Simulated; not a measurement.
# Ge2Zn2P4, r2SCAN with spin-orbit coupling: a self-consistent calculation at fixed positions

Program: an electronic-structure code (development build), plane waves with its own PAW datasets. The cell is strained, with displaced atoms. It was generated, and needn't be a real material.

## Input

Lengths are in Å, energies in eV and positions fractional. Keys for the starting density, mixing and convergence are left out.

```yaml
crystal:
  lattice:
    - [-0.023105, 5.397951, 0.103974]
    - [5.428207, -0.023105, 0.077324]
    - [2.626361, 2.584972, -5.20408]
  atoms:
    - { symbol: Ge, position: [0.51965, 0.470834, 0.014726] }
    - { symbol: Ge, position: [0.262569, 0.782173, 0.478191] }
    - { symbol: Zn, position: [0.008049, 0.025319, 0.98361] }
    - { symbol: Zn, position: [0.778962, 0.289071, 0.509482] }
    - { symbol: P, position: [0.348899, 0.371075, 0.760271] }
    - { symbol: P, position: [0.643702, 0.116029, 0.244731] }
    - { symbol: P, position: [0.856286, 0.874631, 0.75626] }
    - { symbol: P, position: [0.124463, 0.645501, 0.231757] }
kpoints:
  mp_grid: { grid: [4, 4, 4], shift: [0.0, 0.0, 0.0] }
magnetization:
  noncollinear: true
  spin_orbit: true
scf:
  occupations: { method: fermi_dirac }
hamiltonian:
  pseudopotentials: { kind: paw_fr }
  xc: r2scan
basis:
  ecutwfc: 500
```

## Result

- Free energy: -18284.2614 eV per cell, -2285.5327 eV per atom (its zero depends on the PAW datasets)
- Energy extrapolated to zero smearing: -18284.2598 eV per cell
- Valence electrons: 72
- k-points at the start of the run: 36
- Spin: spinor wavefunctions, with every site's spin moment under 0.01 μB

Electrons near each atom are the smooth valence density's integral over a sphere (radii in Å: Ge 1.40, Zn 1.40, P 1.39). The spheres may overlap, only waves up to 11 Å⁻¹ are summed, and the values aren't ionic charges.

| Atom | Electrons |
|---|---|
| Ge 1 | 13.19 |
| Ge 2 | 13.17 |
| Zn 3 | 11.91 |
| Zn 4 | 11.55 |
| P 5 | 4.73 |
| P 6 | 4.85 |
| P 7 | 4.68 |
| P 8 | 4.71 |

Long-wave Fourier components of the smooth valence density, as the integral over the cell of the density times exp(-iG·r), in electrons:

| h k l | d, Å | Re | Im |
|---|---|---|---|
| 0 0 1 | 5.290 | 0.92 | -1.00 |
| 0 1 0 | 4.886 | -1.05 | -1.80 |
| 1 0 0 | 4.883 | -0.10 | -0.56 |
| 0 1 1 | 4.773 | 1.08 | -3.80 |
| 1 0 1 | 4.732 | -3.80 | 4.38 |
| 1 -1 0 | 3.844 | -0.46 | -3.39 |
| 1 1 1 | 3.808 | 1.16 | 3.95 |
| 1 1 0 | 3.163 | 35.6 | 0.54 |
| 1 -1 -1 | 3.120 | 37.0 | -8.87 |
| 1 -1 1 | 3.099 | 35.1 | 8.27 |
| 1 1 2 | 3.023 | 35.4 | -13.0 |
| 1 0 -1 | 3.006 | -0.36 | -0.05 |
| 0 1 -1 | 2.997 | -3.00 | -5.28 |
| 0 1 2 | 2.919 | -4.79 | 1.94 |

This state isn't known to be the ground state.
